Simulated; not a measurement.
# Si2LuPt2, PBE: a self-consistent calculation at fixed positions

Program: an electronic-structure code (development build), plane waves with its own PAW datasets. The cell is strained, with displaced atoms. It was generated, and needn't be a real material.

## Input

Lengths are in Å, energies in eV and positions fractional. Keys for the starting density, mixing and convergence are left out.

```yaml
crystal:
  lattice:
    - [-0.002257, 4.100798, 0.0001]
    - [4.09376, -0.002257, 0.003095]
    - [2.041996, 2.049149, -4.966133]
  atoms:
    - { symbol: Si, position: [0.37639, 0.362664, 0.256685] }
    - { symbol: Si, position: [0.624093, 0.62795, 0.746151] }
    - { symbol: Lu, position: [0.013229, 0.003242, 0.996245] }
    - { symbol: Pt, position: [0.755482, 0.248743, 0.493207] }
    - { symbol: Pt, position: [0.267988, 0.757577, 0.496025] }
kpoints:
  mp_grid: { grid: [5, 5, 4], shift: [0.5, 0.5, 0.5] }
magnetization:
  spin_polarized: false
scf:
  occupations: { method: cold, width: 0.0121 }
  lower_state_search: "off"
hamiltonian:
  pseudopotentials: { kind: paw }
  xc: pbe
basis:
  ecutwfc: 420
```

## Result

- Free energy: -41054.4091 eV per cell, -8210.8818 eV per atom (its zero depends on the PAW datasets)
- Energy extrapolated to zero smearing: -41054.4091 eV per cell
- Valence electrons: 69
- k-points at the start of the run: 50
- Spin: not polarised

Electrons near each atom are the smooth valence density's integral over a sphere (radii in Å: Si 1.40, Lu 1.40, Pt 1.40). The spheres may overlap, only waves up to 11 Å⁻¹ are summed, and the values aren't ionic charges.

| Atom | Electrons |
|---|---|
| Si 1 | 4.07 |
| Si 2 | 3.96 |
| Lu 3 | 22.79 |
| Pt 4 | 17.41 |
| Pt 5 | 17.42 |

Long-wave Fourier components of the smooth valence density, as its integral over the cell times exp(-iG·r), in electrons:

| h k l | d, Å | Re | Im |
|---|---|---|---|
| 0 0 1 | 4.968 | -8.49 | -0.51 |
| 1 0 0 | 3.791 | 15.6 | -1.53 |
| 1 0 1 | 3.791 | 18.1 | -1.18 |
| 0 1 0 | 3.787 | 17.6 | -0.48 |
| 0 1 1 | 3.783 | 15.7 | -0.01 |
| 1 -1 0 | 2.899 | -2.37 | 0.03 |
| 1 1 1 | 2.896 | -2.32 | -0.03 |
| 0 1 -1 | 2.577 | 16.1 | -0.63 |
| 1 0 -1 | 2.577 | 16.9 | -1.71 |
| 1 0 2 | 2.576 | 15.4 | -0.57 |
| 0 1 2 | 2.573 | 17.2 | 0.47 |
| 1 -1 1 | 2.505 | 32.9 | -0.95 |
| 1 1 0 | 2.503 | 32.8 | -3.25 |
| 1 -1 -1 | 2.503 | 32.9 | -2.87 |

This state isn't known to be the ground state.
